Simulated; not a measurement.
# CuO2Cr, PBE +U: a self-consistent calculation at fixed positions

Program: an electronic-structure code (development build), plane waves with its own PAW datasets. The cell matches entry 8104066 of the Crystallography Open Database, at 1.032 times its volume per atom.

## Input

Lengths are in Å, energies in eV and positions fractional. Keys for the starting density, mixing and convergence are left out.

```yaml
crystal:
  lattice:
    - [1.5022891, 0.86735041, 5.75976854]
    - [-1.5022891, 0.86735041, 5.75976854]
    - [0.0, -1.73469071, 5.75976854]
  atoms:
    - { symbol: Cu, position: [0.0, 0.0, 0.0], spin: 1.0 }
    - { symbol: O, position: [0.10792, 0.10792, 0.10792] }
    - { symbol: O, position: [0.89208, 0.89208, 0.89208] }
    - { symbol: Cr, position: [0.5, 0.5, 0.5], spin: -3.0 }
kpoints:
  mp_grid: { grid: [7, 7, 7], shift: [0.5, 0.5, 0.5] }
magnetization:
  spin_polarized: true
scf:
  occupations: { method: fermi_dirac, width: 0.1304 }
hamiltonian:
  pseudopotentials: { kind: paw }
  xc: pbe
  hubbard:
    projectors: atomic
    sites:
      - { species: Cr, l: d, u: 2.33, j: 0.58 }
      - { species: Cu, l: d, u: 2.16, j: 0.79 }
basis:
  ecutwfc: 420
```

## Result

- Free energy: -11137.2110 eV per cell, -2784.3027 eV per atom (its zero depends on the PAW datasets)
- Energy extrapolated to zero smearing: -11137.2107 eV per cell
- Valence electrons: 45
- k-points at the start of the run: 44
- Spin: collinear
- Total spin moment of the cell: about -3.0 μB

Electrons near each atom are the smooth valence density's integral over a sphere (radii in Å: Cu 1.40, O 0.95, Cr 1.40). The spheres may overlap, only waves up to 11 Å⁻¹ are summed, and the values aren't ionic charges. The spin moments are the program's own, from other spheres that don't overlap.

| Atom | Electrons | Spin moment, μB |
|---|---|---|
| Cu 1 | 18.84 | 0.00 |
| O 2 | 5.75 | 0.01 |
| O 3 | 5.75 | 0.01 |
| Cr 4 | 13.96 | -2.44 |

Long-wave Fourier components of the smooth valence density, as its integral over the cell times exp(-iG·r), in electrons:

| h k l | d, Å | Re | Im |
|---|---|---|---|
| 1 1 1 | 5.760 | 0.28 | 0.00 |
| 2 2 2 | 2.880 | 18.2 | 0.00 |
| 0 0 1 | 2.573 | 11.3 | 0.00 |
| 0 1 0 | 2.573 | 11.3 | 0.00 |
| 1 0 0 | 2.573 | 11.3 | 0.00 |
| 0 1 1 | 2.491 | 23.0 | 0.00 |
| 1 0 1 | 2.491 | 23.0 | 0.00 |
| 1 1 0 | 2.491 | 23.0 | 0.00 |
| 1 1 2 | 2.229 | 13.5 | 0.00 |
| 1 2 1 | 2.229 | 13.5 | 0.00 |
| 2 1 1 | 2.229 | 13.5 | 0.00 |
| 2 1 2 | 2.079 | -1.31 | 0.00 |
| 1 2 2 | 2.079 | -1.31 | 0.00 |
| 2 2 1 | 2.079 | -1.31 | 0.00 |

This state isn't known to be the ground state.
